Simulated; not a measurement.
# RuMn3N, r2SCAN: a self-consistent calculation at fixed positions

Program: an electronic-structure code (development build), plane waves with its own PAW datasets. The cell is a known structure type with other elements put in, at an estimated volume. It was generated, and needn't be a real material.

## Input

Lengths are in Å, energies in eV and positions fractional. Keys for the starting density, mixing and convergence are left out.

```yaml
crystal:
  lattice:
    - [3.787626, 0.0, 0.0]
    - [0.0, 3.787626, 0.0]
    - [0.0, 0.0, 3.787626]
  atoms:
    - { symbol: Ru, position: [0.0, 0.0, 0.0] }
    - { symbol: Mn, position: [0.0, 0.5, 0.5] }
    - { symbol: Mn, position: [0.5, 0.0, 0.5] }
    - { symbol: Mn, position: [0.5, 0.5, 0.0] }
    - { symbol: "N", position: [0.5, 0.5, 0.5] }
kpoints:
  mp_grid: { grid: [5, 5, 5], shift: [0.5, 0.5, 0.5] }
magnetization:
  spin_polarized: false
scf:
  occupations: { method: fermi_dirac }
  lower_state_search: "off"
hamiltonian:
  pseudopotentials: { kind: paw }
  xc: r2scan
basis:
  ecutwfc: 500
```

## Result

- Free energy: -17986.4442 eV per cell, -3597.2888 eV per atom (its zero depends on the PAW datasets)
- Energy extrapolated to zero smearing: -17986.3305 eV per cell
- Valence electrons: 66
- k-points at the start of the run: 10
- Spin: not polarised

Electrons near each atom are the smooth valence density's integral over a sphere (radii in Å: Ru 1.40, Mn 1.40, N 1.02). The spheres may overlap, only waves up to 11 Å⁻¹ are summed, and the values aren't ionic charges.

| Atom | Electrons |
|---|---|
| Ru 1 | 15.20 |
| Mn 2 | 15.37 |
| Mn 3 | 15.37 |
| Mn 4 | 15.37 |
| N 5 | 5.35 |

Long-wave Fourier components of the smooth valence density, as its integral over the cell times exp(-iG·r), in electrons:

| h k l | d, Å | Re | Im |
|---|---|---|---|
| 0 0 1 | 3.788 | -4.03 | 0.00 |
| 0 1 0 | 3.788 | -4.03 | 0.00 |
| 1 0 0 | 3.788 | -4.03 | 0.00 |
| 0 1 1 | 2.678 | 1.92 | 0.00 |
| 0 1 -1 | 2.678 | 1.92 | 0.00 |
| 1 0 1 | 2.678 | 1.92 | 0.00 |
| 1 0 -1 | 2.678 | 1.92 | 0.00 |
| 1 1 0 | 2.678 | 1.92 | 0.00 |
| 1 -1 0 | 2.678 | 1.92 | 0.00 |
| 1 1 1 | 2.187 | 28.6 | 0.00 |
| 1 1 -1 | 2.187 | 28.6 | 0.00 |
| 1 -1 1 | 2.187 | 28.6 | 0.00 |
| 1 -1 -1 | 2.187 | 28.6 | 0.00 |
| 0 0 2 | 1.894 | 28.2 | 0.00 |

This state isn't known to be the ground state.
